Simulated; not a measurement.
# Sr2La2O6, PBE: a self-consistent calculation at fixed positions

Program: an electronic-structure code (development build), plane waves with its own PAW datasets. The cell is disordered. It was generated, and needn't be a real material.

## Input

Lengths are in Å, energies in eV and positions fractional. Keys for the starting density, mixing and convergence are left out.

```yaml
crystal:
  lattice:
    - [5.179913, -0.015729, -1.026179]
    - [0.027577, 5.767735, 0.180791]
    - [-1.306286, 0.67632, 5.464706]
  atoms:
    - { symbol: Sr, position: [0.387596, 0.915363, 0.931159] }
    - { symbol: Sr, position: [0.751191, 0.148736, 0.65369] }
    - { symbol: La, position: [0.082764, 0.013343, 0.297604] }
    - { symbol: La, position: [0.237651, 0.468406, 0.628088] }
    - { symbol: O, position: [0.792662, 0.655636, 0.230151] }
    - { symbol: O, position: [0.739655, 0.338108, 0.221041] }
    - { symbol: O, position: [0.262407, 0.635038, 0.212694] }
    - { symbol: O, position: [0.05894, 0.426512, 0.093084] }
    - { symbol: O, position: [0.541788, 0.780968, 0.586581] }
    - { symbol: O, position: [0.696578, 0.846873, 0.389896] }
kpoints:
  mp_grid: { grid: [4, 3, 4], shift: [0.0, 0.5, 0.0] }
magnetization:
  spin_polarized: false
scf:
  occupations: { method: fermi_dirac }
  lower_state_search: "off"
hamiltonian:
  pseudopotentials: { kind: paw }
  xc: pbe
basis:
  ecutwfc: 420
```

## Result

- Free energy: -22984.0947 eV per cell, -2298.4095 eV per atom (its zero depends on the PAW datasets)
- Energy extrapolated to zero smearing: -22984.0237 eV per cell
- Valence electrons: 78
- k-points at the start of the run: 26
- Spin: not polarised

Electrons near each atom are the smooth valence density's integral over a sphere (radii in Å: Sr 1.40, La 1.40, O 0.95). The spheres may overlap, only waves up to 11 Å⁻¹ are summed, and the values aren't ionic charges.

| Atom | Electrons |
|---|---|
| Sr 1 | 8.34 |
| Sr 2 | 8.33 |
| La 3 | 8.48 |
| La 4 | 8.34 |
| O 5 | 5.49 |
| O 6 | 5.49 |
| O 7 | 5.54 |
| O 8 | 5.47 |
| O 9 | 5.62 |
| O 10 | 5.60 |

Long-wave Fourier components of the smooth valence density, as its integral over the cell times exp(-iG·r), in electrons:

| h k l | d, Å | Re | Im |
|---|---|---|---|
| 0 1 0 | 5.695 | 1.01 | 7.01 |
| 0 0 1 | 5.083 | -6.30 | -12.6 |
| 1 0 0 | 4.796 | 0.06 | 1.56 |
| 1 0 -1 | 4.571 | -1.56 | 4.04 |
| 0 1 1 | 4.138 | 2.06 | 3.29 |
| 1 1 0 | 3.789 | -2.24 | -4.64 |
| 1 -1 -1 | 3.722 | -1.17 | -4.27 |
| 1 -1 0 | 3.559 | -8.74 | 14.6 |
| 0 1 -1 | 3.521 | -8.79 | -7.98 |
| 1 1 -1 | 3.426 | 2.60 | -5.21 |
| 1 0 1 | 2.930 | 7.74 | -15.3 |
| 0 2 0 | 2.848 | 0.59 | 4.89 |
| 1 0 -2 | 2.777 | -5.24 | -3.06 |
| 1 1 1 | 2.757 | -4.15 | -5.38 |

This state isn't known to be the ground state.
